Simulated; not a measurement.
# SbRb, PBE: a self-consistent calculation at fixed positions

Program: an electronic-structure code (development build), plane waves with its own PAW datasets. The system is an isolated atom, molecule or cluster in a periodic box.

## Input

Lengths are in Å, energies in eV and positions fractional. Keys for the starting density, mixing and convergence are left out.

```yaml
crystal:
  lattice:
    - [10.258725, 0.0, 0.0]
    - [0.0, 12.632408, 0.0]
    - [0.0, 0.0, 8.625195]
  atoms:
    - { symbol: Sb, position: [0.839882, 0.329883, 0.795565] }
    - { symbol: Rb, position: [0.971316, 0.616854, 0.884921] }
kpoints:
  mp_grid: { grid: [1, 1, 1], shift: [0.0, 0.0, 0.0] }
magnetization:
  spin_polarized: false
scf:
  occupations: { method: fermi_dirac }
  lower_state_search: "off"
hamiltonian:
  pseudopotentials: { kind: paw }
  xc: pbe
basis:
  ecutwfc: 420
```

## Result

- Free energy: -9749.1024 eV per cell, -4874.5512 eV per atom (its zero depends on the PAW datasets)
- Energy extrapolated to zero smearing: -9748.9354 eV per cell
- Valence electrons: 24
- k-points at the start of the run: 1
- Spin: not polarised

Electrons near each atom are the smooth valence density's integral over a sphere (radii in Å: Sb 1.40, Rb 1.40). The spheres may overlap, only waves up to 11 Å⁻¹ are summed, and the values aren't ionic charges.

| Atom | Electrons |
|---|---|
| Sb 1 | 12.87 |
| Rb 2 | 7.42 |

Long-wave Fourier components of the smooth valence density, as its integral over the cell times exp(-iG·r), in electrons:

| h k l | d, Å | Re | Im |
|---|---|---|---|
| 0 1 0 | 12.632 | -13.2 | -7.66 |
| 1 0 0 | 10.259 | 15.6 | 13.7 |
| 0 0 1 | 8.625 | 9.75 | 18.7 |
| 1 1 0 | 7.963 | 0.22 | -8.37 |
| 1 -1 0 | 7.963 | -18.6 | -5.12 |
| 0 1 1 | 7.123 | 2.24 | -9.68 |
| 0 1 -1 | 7.123 | -14.2 | 10.2 |
| 1 0 1 | 6.602 | -4.37 | 15.7 |
| 1 0 -1 | 6.602 | 19.0 | -7.40 |
| 0 2 0 | 6.316 | -6.12 | 4.12 |
| 1 1 1 | 5.851 | 5.81 | 1.48 |
| 1 1 -1 | 5.851 | -11.1 | -2.52 |
| 1 -1 1 | 5.851 | -3.93 | -19.0 |
| 1 -1 -1 | 5.851 | -9.65 | 11.3 |

This state isn't known to be the ground state.
